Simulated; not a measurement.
# Au6Cd10, r2SCAN: a self-consistent calculation at fixed positions

Program: an electronic-structure code (development build), plane waves with its own PAW datasets. The cell is strained, with displaced atoms. It was generated, and needn't be a real material.

## Input

Lengths are in Å, energies in eV and positions fractional. Keys for the starting density, mixing and convergence are left out.

```yaml
crystal:
  lattice:
    - [0.031947, -0.109746, 5.500494]
    - [5.584982, -5.488839, 2.892258]
    - [5.392751, 5.328555, -2.828221]
  atoms:
    - { symbol: Au, position: [0.692419, 0.514455, 0.817004] }
    - { symbol: Au, position: [0.141819, 0.153277, 0.506271] }
    - { symbol: Au, position: [0.368149, 0.497579, 0.157743] }
    - { symbol: Au, position: [0.81758, 0.8095, 0.47614] }
    - { symbol: Au, position: [0.224044, 0.975903, 0.971591] }
    - { symbol: Au, position: [0.787316, 0.935878, 0.016452] }
    - { symbol: Cd, position: [0.240979, 0.850977, 0.300416] }
    - { symbol: Cd, position: [0.169392, 0.670092, 0.860482] }
    - { symbol: Cd, position: [0.73391, 0.113598, 0.676903] }
    - { symbol: Cd, position: [0.921064, 0.312695, 0.188074] }
    - { symbol: Cd, position: [0.271685, 0.293079, 0.827504] }
    - { symbol: Cd, position: [0.442076, 0.804135, 0.709736] }
    - { symbol: Cd, position: [0.746049, 0.68987, 0.157603] }
    - { symbol: Cd, position: [0.571418, 0.169427, 0.3334] }
    - { symbol: Cd, position: [0.79975, 0.486405, 0.478462] }
    - { symbol: Cd, position: [0.307829, 0.479786, 0.478922] }
kpoints:
  mp_grid: { grid: [4, 3, 3], shift: [0.0, 0.5, 0.0] }
magnetization:
  spin_polarized: false
scf:
  occupations: { method: fermi_dirac }
  lower_state_search: "off"
hamiltonian:
  pseudopotentials: { kind: paw }
  xc: r2scan
basis:
  ecutwfc: 500
```

## Result

- Free energy: -161663.2245 eV per cell, -10103.9515 eV per atom (its zero depends on the PAW datasets)
- Energy extrapolated to zero smearing: -161663.1501 eV per cell
- Valence electrons: 314
- k-points at the start of the run: 19
- Spin: not polarised

Electrons near each atom are the smooth valence density's integral over a sphere (radii in Å: Au 1.40, Cd 1.40). The spheres may overlap, only waves up to 11 Å⁻¹ are summed, and the values aren't ionic charges.

| Atom | Electrons |
|---|---|
| Au 1 | 17.97 |
| Au 2 | 17.94 |
| Au 3 | 17.95 |
| Au 4 | 17.91 |
| Au 5 | 17.91 |
| Au 6 | 17.95 |
| Cd 7 | 18.77 |
| Cd 8 | 18.85 |
| Cd 9 | 18.75 |
| Cd 10 | 18.75 |
| Cd 11 | 18.69 |
| Cd 12 | 18.91 |
| Cd 13 | 18.88 |
| Cd 14 | 18.76 |
| Cd 15 | 18.93 |
| Cd 16 | 18.84 |

Long-wave Fourier components of the smooth valence density, as its integral over the cell times exp(-iG·r), in electrons:

| h k l | d, Å | Re | Im |
|---|---|---|---|
| 0 1 0 | 7.774 | -9.72 | 11.4 |
| 0 0 1 | 7.551 | -10.4 | -5.37 |
| 0 1 1 | 5.487 | 3.20 | 25.8 |
| 0 1 -1 | 5.349 | 8.76 | 14.6 |
| 1 1 -1 | 4.971 | 5.07 | 0.93 |
| 1 1 0 | 4.936 | 4.65 | -4.60 |
| 1 0 -1 | 4.894 | -8.56 | -1.68 |
| 1 0 0 | 4.811 | -5.85 | -0.06 |
| 0 2 0 | 3.887 | -0.23 | 6.50 |
| 0 0 2 | 3.775 | -2.61 | 16.4 |
| 1 2 0 | 3.727 | 8.85 | 11.4 |
| 1 2 -1 | 3.720 | 13.0 | -7.67 |
| 1 1 -2 | 3.652 | -5.15 | 12.5 |
| 1 0 -2 | 3.642 | -5.73 | 2.48 |

This state isn't known to be the ground state.
